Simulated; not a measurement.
# Lu2Bi4O8Br2, r2SCAN: a self-consistent calculation at fixed positions

Program: an electronic-structure code (development build), plane waves with its own PAW datasets. The cell is a slab in vacuum. It was generated, and needn't be a real material.

## Input

Lengths are in Å, energies in eV and positions fractional. Keys for the starting density, mixing and convergence are left out.

```yaml
crystal:
  lattice:
    - [9.104748, 0.0, 0.0]
    - [0.10224, 3.787056, 0.0]
    - [0.0, 0.0, 23.03282359]
  atoms:
    - { symbol: Lu, position: [0.010278, 0.008518, 0.36903856] }
    - { symbol: Lu, position: [0.011909, 0.043123, 0.54262564] }
    - { symbol: Bi, position: [0.720295, 0.496175, 0.4626717] }
    - { symbol: Bi, position: [0.72714, 0.496802, 0.62742471] }
    - { symbol: Bi, position: [0.264894, 0.483672, 0.46359493] }
    - { symbol: Bi, position: [0.277973, 0.571629, 0.63096144] }
    - { symbol: O, position: [0.845876, 0.478004, 0.37829458] }
    - { symbol: O, position: [0.836344, 0.476658, 0.53401236] }
    - { symbol: O, position: [0.851349, 0.990425, 0.45777751] }
    - { symbol: O, position: [0.823111, 0.039789, 0.62323705] }
    - { symbol: O, position: [0.127342, 0.532423, 0.37250415] }
    - { symbol: O, position: [0.140517, 0.488349, 0.54338859] }
    - { symbol: O, position: [0.124366, 0.989708, 0.46818328] }
    - { symbol: O, position: [0.119185, 0.012877, 0.62343658] }
    - { symbol: Br, position: [0.498097, 0.997583, 0.37958416] }
    - { symbol: Br, position: [0.495212, 0.994745, 0.55223002] }
kpoints:
  mp_grid: { grid: [2, 5, 1], shift: [0.5, 0.5, 0.0] }
magnetization:
  spin_polarized: false
scf:
  occupations: { method: fermi_dirac }
  lower_state_search: "off"
hamiltonian:
  pseudopotentials: { kind: paw }
  xc: r2scan
efield:
  axis: 3
  dipole_correction: true
basis:
  ecutwfc: 500
```

## Result

- Free energy: -89269.3747 eV per cell, -5579.3359 eV per atom (its zero depends on the PAW datasets)
- Energy extrapolated to zero smearing: -89269.2545 eV per cell
- Valence electrons: 172
- k-points at the start of the run: 5
- Spin: not polarised

Electrons near each atom are the smooth valence density's integral over a sphere (radii in Å: Lu 1.40, Bi 1.40, O 0.95, Br 1.40). The spheres may overlap, only waves up to 11 Å⁻¹ are summed, and the values aren't ionic charges.

| Atom | Electrons |
|---|---|
| Lu 1 | 22.85 |
| Lu 2 | 23.33 |
| Bi 3 | 12.94 |
| Bi 4 | 12.89 |
| Bi 5 | 12.64 |
| Bi 6 | 12.59 |
| O 7 | 5.57 |
| O 8 | 5.78 |
| O 9 | 5.68 |
| O 10 | 5.75 |
| O 11 | 5.67 |
| O 12 | 5.77 |
| O 13 | 5.77 |
| O 14 | 5.63 |
| Br 15 | 6.00 |
| Br 16 | 6.07 |

Long-wave Fourier components of the smooth valence density, as its integral over the cell times exp(-iG·r), in electrons:

| h k l | d, Å | Re | Im |
|---|---|---|---|
| 0 0 1 | 23.033 | -142 | 0.48 |
| 0 0 2 | 11.516 | 69.8 | -1.34 |
| 1 0 0 | 9.101 | 54.8 | -0.61 |
| 1 0 1 | 8.464 | -45.8 | -10.8 |
| 1 0 -1 | 8.464 | -45.0 | 11.4 |
| 0 0 3 | 7.678 | 1.14 | 3.19 |
| 1 0 2 | 7.141 | 22.9 | 12.0 |
| 1 0 -2 | 7.141 | 22.6 | -11.5 |
| 1 0 3 | 5.869 | 1.07 | 0.75 |
| 1 0 -3 | 5.869 | -0.97 | -0.88 |
| 0 0 4 | 5.758 | -34.7 | -6.01 |
| 1 0 4 | 4.866 | -13.6 | -20.9 |
| 1 0 -4 | 4.866 | -8.17 | 18.9 |
| 0 0 5 | 4.607 | 23.7 | 8.38 |

This state isn't known to be the ground state.
